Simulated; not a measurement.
# Bi2Rb6, a composed functional: a self-consistent calculation at fixed positions

Program: an electronic-structure code (development build), plane waves with its own PAW datasets. The cell is a known structure type with other elements put in, at an estimated volume. It was generated, and needn't be a real material.

## Input

Lengths are in Å, energies in eV and positions fractional. Keys for the starting density, mixing and convergence are left out.

```yaml
crystal:
  lattice:
    - [6.449601, 0.0, 0.0]
    - [-3.2248, 5.585522, 0.0]
    - [0.0, 0.0, 11.430046]
  atoms:
    - { symbol: Bi, position: [0.3333, 0.6667, 0.25] }
    - { symbol: Bi, position: [0.6666, 0.3333, 0.75] }
    - { symbol: Rb, position: [0.0, 0.0, 0.25] }
    - { symbol: Rb, position: [0.0, 0.0, 0.75] }
    - { symbol: Rb, position: [0.3333, 0.6667, 0.583] }
    - { symbol: Rb, position: [0.6666, 0.3333, 0.083] }
    - { symbol: Rb, position: [0.3333, 0.6667, 0.917] }
    - { symbol: Rb, position: [0.6667, 0.3334, 0.417] }
kpoints:
  mp_grid: { grid: [3, 3, 2], shift: [0.0, 0.0, 0.5] }
magnetization:
  spin_polarized: false
scf:
  occupations: { method: fermi_dirac }
  lower_state_search: "off"
hamiltonian:
  pseudopotentials: { kind: paw }
  xc: { exchange: r2scan, correlation: pbe }
basis:
  ecutwfc: 500
```

## Result

- Free energy: -44487.9552 eV per cell, -5560.9944 eV per atom (its zero depends on the PAW datasets)
- Energy extrapolated to zero smearing: -44487.9511 eV per cell
- Valence electrons: 84
- k-points at the start of the run: 9
- Spin: not polarised

Electrons near each atom are the smooth valence density's integral over a sphere (radii in Å: Bi 1.40, Rb 1.40). The spheres may overlap, only waves up to 11 Å⁻¹ are summed, and the values aren't ionic charges.

| Atom | Electrons |
|---|---|
| Bi 1 | 12.87 |
| Bi 2 | 12.87 |
| Rb 3 | 7.48 |
| Rb 4 | 7.48 |
| Rb 5 | 7.47 |
| Rb 6 | 7.47 |
| Rb 7 | 7.47 |
| Rb 8 | 7.47 |

Long-wave Fourier components of the smooth valence density, as its integral over the cell times exp(-iG·r), in electrons:

| h k l | d, Å | Re | Im |
|---|---|---|---|
| 0 0 2 | 5.715 | -25.6 | 0.00 |
| 0 1 0 | 5.585 | -12.7 | 0.00 |
| 1 0 0 | 5.585 | -12.7 | -0.01 |
| 1 -1 0 | 5.585 | -12.7 | -0.01 |
| 0 1 1 | 5.018 | 9.63 | 0.00 |
| 0 1 -1 | 5.018 | -9.63 | 0.00 |
| 1 0 1 | 5.018 | -9.63 | -0.01 |
| 1 0 -1 | 5.018 | 9.62 | 0.00 |
| 1 -1 1 | 5.018 | 9.63 | 0.00 |
| 1 -1 -1 | 5.018 | -9.63 | 0.00 |
| 0 1 2 | 3.995 | -6.53 | 0.00 |
| 0 1 -2 | 3.995 | -6.53 | 0.00 |
| 1 0 2 | 3.995 | -6.53 | 0.00 |
| 1 0 -2 | 3.995 | -6.52 | 0.00 |

This state isn't known to be the ground state.
